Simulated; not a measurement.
# MnO2H2, a composed functional: a self-consistent calculation at fixed positions

Program: an electronic-structure code (development build), plane waves with its own PAW datasets. The cell is strained, with displaced atoms. It was generated, and needn't be a real material.

## Input

Lengths are in Å, energies in eV and positions fractional. Keys for the starting density, mixing and convergence are left out.

```yaml
crystal:
  lattice:
    - [1.600006, 2.753731, 0.078562]
    - [-1.546762, 2.722991, 0.016809]
    - [0.085124, 0.075902, 4.328599]
  atoms:
    - { symbol: Mn, position: [0.98771, 0.009389, 0.998259], spin: 4.5 }
    - { symbol: O, position: [0.328775, 0.328693, 0.224315], spin: 0.0 }
    - { symbol: O, position: [0.665279, 0.662834, 0.77325], spin: 0.0 }
    - { symbol: H, position: [0.322504, 0.344823, 0.446614], spin: 0.0 }
    - { symbol: H, position: [0.661353, 0.669724, 0.553334], spin: 0.0 }
kpoints:
  mp_grid: { grid: [4, 4, 3], shift: [0, 0, 0] }
magnetization:
  spin_polarized: true
scf:
  occupations: { method: methfessel_paxton, width: 0.0147 }
hamiltonian:
  pseudopotentials: { kind: paw }
  xc:
    exchange: pbe
    correlation: pbe
    exx: { coeff: 0.242, omega: 0.147 }
basis:
  ecutwfc: 420
```

## Result

The hybrid ran on the mesh above. Its free energy and density were then corrected to a 7×7×4 mesh, by adding the change that a PBE run showed between the two meshes.

- Free energy: -5065.6590 eV per cell, -1013.1318 eV per atom (its zero depends on the PAW datasets)
- Valence electrons: 29
- k-points at the start of the run: 26
- Spin: collinear
- Total spin moment of the cell: about 5.0 μB

Electrons near each atom are the smooth valence density's integral over a sphere (radii in Å: Mn 1.40, O 0.95, H 0.66). The spheres may overlap, only waves up to 11 Å⁻¹ are summed, and the values aren't ionic charges. The spin moments are the program's own, from other spheres that don't overlap.

| Atom | Electrons | Spin moment, μB |
|---|---|---|
| Mn 1 | 14.69 | 4.09 |
| O 2 | 5.98 | 0.05 |
| O 3 | 5.99 | 0.05 |
| H 4 | 1.08 | 0.01 |
| H 5 | 1.11 | 0.01 |

Long-wave Fourier components of the smooth valence density, as its integral over the cell times exp(-iG·r), in electrons:

| h k l | d, Å | Re | Im |
|---|---|---|---|
| 0 0 1 | 4.324 | 12.6 | 0.14 |
| 1 0 0 | 2.749 | 5.16 | 0.66 |
| 1 1 0 | 2.737 | 5.01 | -0.02 |
| 0 1 0 | 2.705 | 5.04 | -0.66 |
| 1 0 1 | 2.375 | 1.91 | 0.60 |
| 1 1 1 | 2.349 | 15.2 | 0.57 |
| 0 1 -1 | 2.310 | 15.1 | -0.52 |
| 1 1 -1 | 2.277 | 2.04 | -0.18 |
| 0 1 1 | 2.277 | 2.02 | -0.65 |
| 1 0 -1 | 2.268 | 14.8 | 0.66 |
| 0 0 2 | 2.162 | 2.18 | 0.08 |
| 1 0 2 | 1.743 | 7.73 | 0.69 |
| 1 1 2 | 1.726 | 9.62 | 0.48 |
| 0 1 -2 | 1.703 | 9.36 | -0.46 |

This state isn't known to be the ground state.
